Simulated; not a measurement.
# RbIP3, PBEsol: a self-consistent calculation at fixed positions

Program: an electronic-structure code (development build), plane waves with its own PAW datasets. The cell is a known structure type with other elements put in, at an estimated volume. It was generated, and needn't be a real material.

## Input

Lengths are in Å, energies in eV and positions fractional. Keys for the starting density, mixing and convergence are left out.

```yaml
crystal:
  lattice:
    - [4.923551, 0.0, 0.0]
    - [0.0, 4.923551, 0.0]
    - [0.0, 0.0, 4.923551]
  atoms:
    - { symbol: Rb, position: [0.0, 0.0, 0.0] }
    - { symbol: I, position: [0.5, 0.5, 0.5] }
    - { symbol: P, position: [0.5, 0.5, 0.0] }
    - { symbol: P, position: [0.0, 0.5, 0.5] }
    - { symbol: P, position: [0.5, 0.0, 0.5] }
kpoints:
  mp_grid: { grid: [4, 4, 4], shift: [0.5, 0.5, 0.5] }
magnetization:
  spin_polarized: false
scf:
  occupations: { method: fermi_dirac }
  lower_state_search: "off"
hamiltonian:
  pseudopotentials: { kind: paw }
  xc: pbesol
basis:
  ecutwfc: 420
```

## Result

- Free energy: -12863.8319 eV per cell, -2572.7664 eV per atom (its zero depends on the PAW datasets)
- Energy extrapolated to zero smearing: -12863.6997 eV per cell
- Valence electrons: 41
- k-points at the start of the run: 4
- Spin: not polarised

Electrons near each atom are the smooth valence density's integral over a sphere (radii in Å: Rb 1.40, I 1.40, P 1.39). The spheres may overlap, only waves up to 11 Å⁻¹ are summed, and the values aren't ionic charges.

| Atom | Electrons |
|---|---|
| Rb 1 | 7.47 |
| I 2 | 15.41 |
| P 3 | 4.41 |
| P 4 | 4.41 |
| P 5 | 4.41 |

Long-wave Fourier components of the smooth valence density, as its integral over the cell times exp(-iG·r), in electrons:

| h k l | d, Å | Re | Im |
|---|---|---|---|
| 0 0 1 | 4.924 | -10.3 | 0.00 |
| 0 1 0 | 4.924 | -10.3 | 0.00 |
| 1 0 0 | 4.924 | -10.3 | 0.00 |
| 0 1 1 | 3.482 | 13.7 | 0.00 |
| 0 1 -1 | 3.482 | 13.7 | 0.00 |
| 1 0 1 | 3.482 | 13.7 | 0.00 |
| 1 0 -1 | 3.482 | 13.7 | 0.00 |
| 1 1 0 | 3.482 | 13.7 | 0.00 |
| 1 -1 0 | 3.482 | 13.7 | 0.00 |
| 1 1 1 | 2.843 | -1.15 | 0.00 |
| 1 1 -1 | 2.843 | -1.15 | 0.00 |
| 1 -1 1 | 2.843 | -1.15 | 0.00 |
| 1 -1 -1 | 2.843 | -1.15 | 0.00 |
| 0 0 2 | 2.462 | 14.3 | 0.00 |

This state isn't known to be the ground state.
